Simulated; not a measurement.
# C2PtRb2, PBE: a self-consistent calculation at fixed positions

Program: an electronic-structure code (development build), plane waves with its own PAW datasets. The cell is strained, with displaced atoms. It was generated, and needn't be a real material.

## Input

Lengths are in Å, energies in eV and positions fractional. Keys for the starting density, mixing and convergence are left out.

```yaml
crystal:
  lattice:
    - [5.673963, 0.014231, -0.04764]
    - [-2.824657, 4.506552, 0.033422]
    - [-0.046359, 0.01079, 5.292348]
  atoms:
    - { symbol: C, position: [0.004263, 0.010183, 0.370566] }
    - { symbol: C, position: [0.995312, 0.996515, 0.622464] }
    - { symbol: Pt, position: [0.00318, 0.012776, 0.009542] }
    - { symbol: Rb, position: [0.335849, 0.677027, 0.284363] }
    - { symbol: Rb, position: [0.666786, 0.317777, 0.706141] }
kpoints:
  mp_grid: { grid: [4, 4, 4], shift: [0.5, 0.0, 0.0] }
magnetization:
  spin_polarized: false
scf:
  occupations: { method: methfessel_paxton, width: 0.0224 }
  lower_state_search: "off"
hamiltonian:
  pseudopotentials: { kind: paw }
  xc: pbe
basis:
  ecutwfc: 420
```

## Result

- Free energy: -19559.7049 eV per cell, -3911.9410 eV per atom (its zero depends on the PAW datasets)
- Energy extrapolated to zero smearing: -19559.7049 eV per cell
- Valence electrons: 44
- k-points at the start of the run: 32
- Spin: not polarised

Electrons near each atom are the smooth valence density's integral over a sphere (radii in Å: C 1.06, Pt 1.40, Rb 1.40). The spheres may overlap, only waves up to 11 Å⁻¹ are summed, and the values aren't ionic charges.

| Atom | Electrons |
|---|---|
| C 1 | 4.23 |
| C 2 | 4.11 |
| Pt 3 | 17.26 |
| Rb 4 | 7.47 |
| Rb 5 | 7.47 |

Long-wave Fourier components of the smooth valence density, as its integral over the cell times exp(-iG·r), in electrons:

| h k l | d, Å | Re | Im |
|---|---|---|---|
| 0 0 1 | 5.292 | 7.21 | -1.11 |
| 1 0 0 | 4.815 | 15.0 | -0.23 |
| 1 -1 0 | 4.792 | 14.3 | 1.22 |
| 0 1 0 | 4.514 | 15.5 | -1.38 |
| 1 0 -1 | 3.583 | 18.6 | 0.21 |
| 1 -1 -1 | 3.582 | 1.74 | 1.87 |
| 1 0 1 | 3.540 | 1.26 | -1.24 |
| 1 -1 1 | 3.523 | 18.1 | -0.11 |
| 0 1 1 | 3.441 | 17.8 | -1.28 |
| 0 1 -1 | 3.427 | 1.00 | 0.01 |
| 2 -1 0 | 2.837 | 22.1 | 0.26 |
| 1 1 0 | 2.664 | 20.4 | -0.98 |
| 1 -2 0 | 2.652 | 20.1 | 1.22 |
| 0 0 2 | 2.646 | 3.42 | -1.58 |

This state isn't known to be the ground state.
